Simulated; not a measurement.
# Te, a composed functional: a self-consistent calculation at fixed positions

Program: an electronic-structure code (development build), plane waves with its own PAW datasets. The system is an isolated atom, molecule or cluster in a periodic box.

## Input

Lengths are in Å, energies in eV and positions fractional. Keys for the starting density, mixing and convergence are left out.

```yaml
crystal:
  lattice:
    - [11.877881, 0.0, 0.0]
    - [0.0, 9.674471, 0.0]
    - [0.0, 0.0, 10.342857]
  atoms:
    - { symbol: Te, position: [0.637842, 0.255019, 0.288159] }
kpoints:
  mp_grid: { grid: [1, 1, 1], shift: [0.0, 0.0, 0.0] }
magnetization:
  spin_polarized: false
scf:
  occupations: { method: fermi_dirac }
  lower_state_search: "off"
hamiltonian:
  pseudopotentials: { kind: paw }
  xc: { exchange: { b88: 0.47, rpw86: 0.53 }, correlation: lyp }
basis:
  ecutwfc: 420
```

## Result

- Free energy: -7011.1267 eV per cell, -7011.1267 eV per atom (its zero depends on the PAW datasets)
- Energy extrapolated to zero smearing: -7010.9358 eV per cell
- Valence electrons: 16
- k-points at the start of the run: 1
- Spin: not polarised

Electrons near each atom are the smooth valence density's integral over a sphere (radii in Å: Te 1.40). The spheres may overlap, only waves up to 11 Å⁻¹ are summed, and the values aren't ionic charges.

| Atom | Electrons |
|---|---|
| Te 1 | 13.79 |

Long-wave Fourier components of the smooth valence density, as its integral over the cell times exp(-iG·r), in electrons:

| h k l | d, Å | Re | Im |
|---|---|---|---|
| 1 0 0 | 11.878 | -9.92 | 11.7 |
| 0 0 1 | 10.343 | -3.59 | -14.7 |
| 0 1 0 | 9.675 | -0.47 | -15.0 |
| 1 0 1 | 7.800 | 13.0 | 6.50 |
| 1 0 -1 | 7.800 | -8.50 | -11.7 |
| 1 1 0 | 7.501 | 11.2 | 8.97 |
| 1 -1 0 | 7.501 | -10.7 | -9.66 |
| 0 1 1 | 7.065 | -13.7 | 3.80 |
| 0 1 -1 | 7.065 | 13.9 | 2.94 |
| 1 1 1 | 6.072 | 5.73 | -12.4 |
| 1 1 -1 | 6.072 | -10.8 | 8.35 |
| 1 -1 1 | 6.072 | -6.50 | 12.0 |
| 1 -1 -1 | 6.072 | 11.3 | -7.65 |
| 2 0 0 | 5.939 | -2.18 | -13.4 |

This state isn't known to be the ground state.
